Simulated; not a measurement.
# RhSnF6, LDA with spin-orbit coupling: a self-consistent calculation at fixed positions

Program: an electronic-structure code (development build), plane waves with its own PAW datasets. The cell is a known structure type with other elements put in, then strained and with its atoms displaced. It was generated, and needn't be a real material.

## Input

Lengths are in Å, energies in eV and positions fractional. Keys for the starting density, mixing and convergence are left out.

```yaml
crystal:
  lattice:
    - [2.894884, 4.686118, -0.091866]
    - [-2.504034, 4.460461, -0.072812]
    - [-2.651284, 1.326935, 4.605299]
  atoms:
    - { symbol: Rh, position: [0.491742, 0.004137, 0.503332], spin: 1, spin_axis: [-0.01741, -0.96538, -0.26028] }
    - { symbol: Sn, position: [0.002784, 0.010815, 0.997532] }
    - { symbol: F, position: [0.426421, 0.557271, 0.255075] }
    - { symbol: F, position: [0.018717, 0.159606, 0.244081] }
    - { symbol: F, position: [0.813175, 0.768931, 0.254062] }
    - { symbol: F, position: [0.579486, 0.447475, 0.74708] }
    - { symbol: F, position: [0.982126, 0.823335, 0.765862] }
    - { symbol: F, position: [0.1852, 0.236344, 0.745818] }
kpoints:
  mp_grid: { grid: [4, 5, 4], shift: [0.0, 0.5, 0.5] }
magnetization:
  noncollinear: true
  spin_orbit: true
scf:
  occupations: { method: fermi_dirac }
hamiltonian:
  pseudopotentials: { kind: paw_fr }
  xc: lda
basis:
  ecutwfc: 420
```

## Result

- Free energy: -16920.1885 eV per cell, -2115.0236 eV per atom (its zero depends on the PAW datasets)
- Energy extrapolated to zero smearing: -16920.1031 eV per cell
- Valence electrons: 73
- k-points at the start of the run: 80
- Spin: spinor wavefunctions
- Total spin moment of the cell: about (1.9, -2.0, 0.9) μB

Electrons near each atom are the smooth valence density's integral over a sphere (radii in Å: Rh 1.40, Sn 1.40, F 0.96). The spheres may overlap, only waves up to 11 Å⁻¹ are summed, and the values aren't ionic charges. The spin moments are the program's own, under a smooth weight round each atom that overlaps its neighbours', so an atom can show some of a neighbour's spin and they needn't add up to the total.

| Atom | Electrons | Spin moment (x, y, z), μB |
|---|---|---|
| Rh 1 | 15.30 | 1.34, -1.44, 0.64 |
| Sn 2 | 12.93 | 0.01, -0.01, 0.01 |
| F 3 | 6.63 | 0.07, -0.07, 0.03 |
| F 4 | 6.73 | 0.05, -0.05, 0.02 |
| F 5 | 6.61 | 0.06, -0.07, 0.03 |
| F 6 | 6.64 | 0.07, -0.08, 0.04 |
| F 7 | 6.68 | 0.05, -0.05, 0.02 |
| F 8 | 6.64 | 0.06, -0.07, 0.03 |

Long-wave Fourier components of the smooth valence density, as its integral over the cell times exp(-iG·r), in electrons:

| h k l | d, Å | Re | Im |
|---|---|---|---|
| 0 0 1 | 4.621 | -2.77 | 0.40 |
| 1 0 0 | 4.518 | 3.30 | -0.65 |
| 1 1 0 | 4.378 | 3.28 | -1.22 |
| 0 1 1 | 4.241 | 3.54 | -0.43 |
| 1 0 -1 | 4.000 | 18.9 | 0.53 |
| 0 1 0 | 3.783 | 17.4 | -0.46 |
| 1 1 1 | 3.748 | 18.1 | -0.91 |
| 1 1 -1 | 2.808 | 20.9 | 0.62 |
| 1 0 1 | 2.783 | 21.8 | 0.47 |
| 2 1 0 | 2.748 | 3.55 | 0.62 |
| 0 1 2 | 2.722 | 18.7 | -1.11 |
| 1 -1 -1 | 2.692 | 4.19 | 1.44 |
| 1 2 1 | 2.556 | 2.27 | -1.67 |
| 1 0 -2 | 2.428 | -6.30 | -1.73 |

This state isn't known to be the ground state.
